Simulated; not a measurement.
# F6Sc2Co2, a composed functional: a self-consistent calculation at fixed positions

Program: an electronic-structure code (development build), plane waves with its own PAW datasets. The cell is a known structure type with other elements put in, at an estimated volume. It was generated, and needn't be a real material.

## Input

Lengths are in Å, energies in eV and positions fractional. Keys for the starting density, mixing and convergence are left out.

```yaml
crystal:
  lattice:
    - [2.559708, -4.917157, 0.0]
    - [0.0, 3.124828, -4.578867]
    - [6.002742, 0.0, 0.0]
  atoms:
    - { symbol: F, position: [0.823, 0.779, 0.735] }
    - { symbol: F, position: [0.486, 0.044, 0.735] }
    - { symbol: F, position: [0.221, 0.442, 0.735] }
    - { symbol: F, position: [0.177, 0.221, 0.265] }
    - { symbol: F, position: [0.514, 0.956, 0.265] }
    - { symbol: F, position: [0.779, 0.558, 0.265] }
    - { symbol: Sc, position: [0.707, 0.8535, 0.4395] }
    - { symbol: Sc, position: [0.293, 0.1465, 0.5605] }
    - { symbol: Co, position: [0.2902, 0.6451, 0.0647] }
    - { symbol: Co, position: [0.7098, 0.3549, 0.9353] }
kpoints:
  mp_grid: { grid: [5, 4, 4], shift: [0.0, 0.0, 0.5] }
magnetization:
  spin_polarized: false
scf:
  occupations: { method: methfessel_paxton, width: 0.1048 }
  lower_state_search: "off"
hamiltonian:
  pseudopotentials: { kind: paw }
  xc: { exchange: { slater: 0.77, b88: 0.23 }, correlation: pbesol }
basis:
  ecutwfc: 420
```

## Result

- Free energy: -19049.5740 eV per cell, -1904.9574 eV per atom (its zero depends on the PAW datasets)
- Energy extrapolated to zero smearing: -19049.5688 eV per cell
- Valence electrons: 98
- k-points at the start of the run: 40
- Spin: not polarised

Electrons near each atom are the smooth valence density's integral over a sphere (radii in Å: F 0.96, Sc 1.40, Co 1.39). The spheres may overlap, only waves up to 11 Å⁻¹ are summed, and the values aren't ionic charges.

| Atom | Electrons |
|---|---|
| F 1 | 6.67 |
| F 2 | 6.67 |
| F 3 | 6.66 |
| F 4 | 6.67 |
| F 5 | 6.67 |
| F 6 | 6.66 |
| Sc 7 | 9.85 |
| Sc 8 | 9.85 |
| Co 9 | 16.07 |
| Co 10 | 16.07 |

Long-wave Fourier components of the smooth valence density, as its integral over the cell times exp(-iG·r), in electrons:

| h k l | d, Å | Re | Im |
|---|---|---|---|
| 0 0 1 | 5.078 | 8.15 | 0.00 |
| 1 0 1 | 4.579 | -5.56 | 0.00 |
| 1 -1 0 | 4.579 | -5.56 | 0.00 |
| 0 1 0 | 4.579 | -5.56 | 0.00 |
| 1 0 0 | 4.061 | -15.8 | 0.00 |
| 0 1 1 | 4.061 | -15.8 | 0.00 |
| 1 -1 1 | 4.061 | -15.8 | 0.00 |
| 1 0 2 | 2.984 | -29.2 | 0.00 |
| 1 -1 -1 | 2.984 | -29.2 | 0.00 |
| 0 1 -1 | 2.984 | -29.2 | 0.00 |
| 2 -1 1 | 2.772 | 21.3 | 0.00 |
| 1 1 1 | 2.772 | 21.3 | 0.00 |
| 1 -2 0 | 2.772 | 21.3 | 0.00 |
| 0 1 2 | 2.573 | 0.92 | 0.00 |

This state isn't known to be the ground state.
